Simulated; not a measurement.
# Ge3Pd3Li3, PBE: a self-consistent calculation at fixed positions

Program: an electronic-structure code (development build), plane waves with its own PAW datasets. The cell is a known structure type with other elements put in, at an estimated volume. It was generated, and needn't be a real material.

## Input

Lengths are in Å, energies in eV and positions fractional. Keys for the starting density, mixing and convergence are left out.

```yaml
crystal:
  lattice:
    - [3.278356, 5.678277, 0.0]
    - [-3.278356, 5.678277, 0.0]
    - [0.0, 0.0, 3.532665]
  atoms:
    - { symbol: Ge, position: [0.3333, 0.3334, 0.0] }
    - { symbol: Ge, position: [0.6667, 0.6666, 0.0] }
    - { symbol: Ge, position: [0.0, 0.0, 0.5] }
    - { symbol: Pd, position: [0.2589, 0.7411, 0.0] }
    - { symbol: Pd, position: [0.7411, 0.0, 0.0] }
    - { symbol: Pd, position: [0.0, 0.2589, 0.0] }
    - { symbol: Li, position: [0.5914, 0.4086, 0.5] }
    - { symbol: Li, position: [0.4086, 0.0, 0.5] }
    - { symbol: Li, position: [0.0, 0.5914, 0.5] }
kpoints:
  mp_grid: { grid: [3, 3, 5], shift: [0.0, 0.0, 0.0] }
magnetization:
  spin_polarized: false
scf:
  occupations: { method: methfessel_paxton, width: 0.0484 }
  lower_state_search: "off"
hamiltonian:
  pseudopotentials: { kind: paw }
  xc: pbe
basis:
  ecutwfc: 420
```

## Result

- Free energy: -34421.8443 eV per cell, -3824.6494 eV per atom (its zero depends on the PAW datasets)
- Energy extrapolated to zero smearing: -34421.8437 eV per cell
- Valence electrons: 105
- k-points at the start of the run: 12
- Spin: not polarised

Electrons near each atom are the smooth valence density's integral over a sphere (radii in Å: Ge 1.40, Pd 1.40, Li 1.40). The spheres may overlap, only waves up to 11 Å⁻¹ are summed, and the values aren't ionic charges.

| Atom | Electrons |
|---|---|
| Ge 1 | 13.11 |
| Ge 2 | 13.11 |
| Ge 3 | 13.44 |
| Pd 4 | 17.55 |
| Pd 5 | 17.55 |
| Pd 6 | 17.55 |
| Li 7 | 2.98 |
| Li 8 | 2.98 |
| Li 9 | 2.98 |

Long-wave Fourier components of the smooth valence density, as its integral over the cell times exp(-iG·r), in electrons:

| h k l | d, Å | Re | Im |
|---|---|---|---|
| 0 1 0 | 5.678 | 12.3 | 0.00 |
| 1 1 0 | 5.678 | 12.3 | 0.00 |
| 1 0 0 | 5.678 | 12.3 | 0.00 |
| 0 0 1 | 3.533 | 43.5 | 0.00 |
| 1 2 0 | 3.278 | 14.1 | 22.3 |
| 1 -1 0 | 3.278 | 14.1 | 22.3 |
| 2 1 0 | 3.278 | 14.1 | -22.3 |
| 0 1 1 | 2.999 | -7.72 | 0.00 |
| 0 1 -1 | 2.999 | -7.72 | 0.00 |
| 1 1 1 | 2.999 | -7.71 | 0.00 |
| 1 1 -1 | 2.999 | -7.71 | 0.00 |
| 1 0 1 | 2.999 | -7.71 | 0.00 |
| 1 0 -1 | 2.999 | -7.71 | 0.00 |
| 0 2 0 | 2.839 | -7.66 | 0.00 |

This state isn't known to be the ground state.
